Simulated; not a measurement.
# B6CdPd, PBE: a self-consistent calculation at fixed positions

Program: an electronic-structure code (development build), plane waves with its own PAW datasets. The cell is a known structure type with other elements put in, at an estimated volume. It was generated, and needn't be a real material.

## Input

Lengths are in Å, energies in eV and positions fractional. Keys for the starting density, mixing and convergence are left out.

```yaml
crystal:
  lattice:
    - [4.633766, 0.0, 0.0]
    - [-2.316883, 4.01296, 0.0]
    - [-2.316883, 1.337653, 4.375324]
  atoms:
    - { symbol: B, position: [0.25, 0.083, 0.751] }
    - { symbol: B, position: [0.917, 0.416, 0.751] }
    - { symbol: B, position: [0.584, 0.75, 0.751] }
    - { symbol: B, position: [0.75, 0.917, 0.249] }
    - { symbol: B, position: [0.083, 0.584, 0.249] }
    - { symbol: B, position: [0.416, 0.25, 0.249] }
    - { symbol: Cd, position: [0.5, 0.5, 0.5] }
    - { symbol: Pd, position: [0.0, 0.0, 0.0] }
kpoints:
  mp_grid: { grid: [5, 5, 4], shift: [0.5, 0.5, 0.5] }
magnetization:
  spin_polarized: false
scf:
  occupations: { method: fermi_dirac }
  lower_state_search: "off"
hamiltonian:
  pseudopotentials: { kind: paw }
  xc: pbe
basis:
  ecutwfc: 420
```

## Result

- Free energy: -16138.5769 eV per cell, -2017.3221 eV per atom (its zero depends on the PAW datasets)
- Energy extrapolated to zero smearing: -16138.5287 eV per cell
- Valence electrons: 56
- k-points at the start of the run: 50
- Spin: not polarised

Electrons near each atom are the smooth valence density's integral over a sphere (radii in Å: B 1.15, Cd 1.40, Pd 1.40). The spheres may overlap, only waves up to 11 Å⁻¹ are summed, and the values aren't ionic charges.

| Atom | Electrons |
|---|---|
| B 1 | 3.01 |
| B 2 | 3.01 |
| B 3 | 3.01 |
| B 4 | 3.01 |
| B 5 | 3.01 |
| B 6 | 3.01 |
| Cd 7 | 20.80 |
| Pd 8 | 19.08 |

Long-wave Fourier components of the smooth valence density, as its integral over the cell times exp(-iG·r), in electrons:

| h k l | d, Å | Re | Im |
|---|---|---|---|
| 0 0 1 | 4.375 | -1.77 | 0.00 |
| 0 1 0 | 3.838 | -1.78 | 0.00 |
| 1 0 0 | 3.838 | -1.78 | 0.00 |
| 1 -1 -1 | 3.838 | -1.77 | 0.00 |
| 0 1 1 | 3.424 | 27.2 | 0.00 |
| 1 -1 0 | 3.424 | 27.2 | 0.00 |
| 1 0 -1 | 3.424 | 27.2 | 0.00 |
| 1 0 1 | 2.540 | 21.7 | 0.00 |
| 0 1 -1 | 2.540 | 21.7 | 0.00 |
| 1 -1 -2 | 2.540 | 21.7 | 0.00 |
| 1 1 0 | 2.317 | 17.5 | 0.00 |
| 1 -2 -1 | 2.317 | 17.5 | 0.00 |
| 2 -1 -1 | 2.317 | 17.5 | 0.00 |
| 0 1 2 | 2.197 | -1.78 | 0.00 |

This state isn't known to be the ground state.
